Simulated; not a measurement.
# Cu2S2, r2SCAN +U: a self-consistent calculation at fixed positions

Program: an electronic-structure code (development build), plane waves with its own PAW datasets. The cell is a known structure type with other elements put in, at an estimated volume. It was generated, and needn't be a real material.

## Input

Lengths are in Å, energies in eV and positions fractional. Keys for the starting density, mixing and convergence are left out.

```yaml
crystal:
  lattice:
    - [1.629408, 2.822213, 0.0]
    - [-1.629408, 2.822213, 0.0]
    - [0.0, 0.0, 6.340948]
  atoms:
    - { symbol: Cu, position: [0.0, 0.0, 0.0], spin: 1.0 }
    - { symbol: Cu, position: [0.0, 0.0, 0.5], spin: -1.0 }
    - { symbol: S, position: [0.3333, 0.3334, 0.25] }
    - { symbol: S, position: [0.6666, 0.6667, 0.75] }
kpoints:
  mp_grid: { grid: [6, 6, 3], shift: [0.0, 0.0, 0.5] }
magnetization:
  spin_polarized: true
scf:
  occupations: { method: cold, width: 0.0187 }
hamiltonian:
  pseudopotentials: { kind: paw }
  xc: r2scan
  hubbard:
    sites: [{ species: Cu, l: d, u_eff: 3.56 }]
    projectors: all-electron-ortho-atomic
basis:
  ecutwfc: 500
```

## Result

- Free energy: -15072.9682 eV per cell, -3768.2420 eV per atom (its zero depends on the PAW datasets)
- Energy extrapolated to zero smearing: -15072.9681 eV per cell
- Valence electrons: 50
- k-points at the start of the run: 34
- Spin: collinear
- Total spin moment of the cell: about -1.0 μB

Electrons near each atom are the smooth valence density's integral over a sphere (radii in Å: Cu 1.40, S 1.32). The spheres may overlap, only waves up to 11 Å⁻¹ are summed, and the values aren't ionic charges. The spin moments are the program's own, from other spheres that don't overlap.

| Atom | Electrons | Spin moment, μB |
|---|---|---|
| Cu 1 | 18.60 | -0.19 |
| Cu 2 | 18.60 | -0.19 |
| S 3 | 5.39 | -0.24 |
| S 4 | 5.39 | -0.24 |

Long-wave Fourier components of the smooth valence density, as its integral over the cell times exp(-iG·r), in electrons:

| h k l | d, Å | Re | Im |
|---|---|---|---|
| 0 0 2 | 3.171 | 24.2 | 0.00 |
| 0 1 0 | 2.822 | 26.0 | 0.00 |
| 1 0 0 | 2.822 | 26.0 | 0.00 |
| 1 1 0 | 2.822 | 26.0 | 0.00 |
| 0 1 1 | 2.578 | -3.30 | 0.00 |
| 0 1 -1 | 2.578 | 3.30 | 0.00 |
| 1 0 1 | 2.578 | -3.30 | 0.00 |
| 1 0 -1 | 2.578 | 3.30 | 0.00 |
| 1 1 1 | 2.578 | 3.30 | 0.00 |
| 1 1 -1 | 2.578 | -3.30 | 0.00 |
| 0 1 2 | 2.108 | 24.8 | 0.00 |
| 0 1 -2 | 2.108 | 24.8 | 0.00 |
| 1 0 2 | 2.108 | 24.8 | 0.00 |
| 1 0 -2 | 2.108 | 24.8 | 0.00 |

This state isn't known to be the ground state.
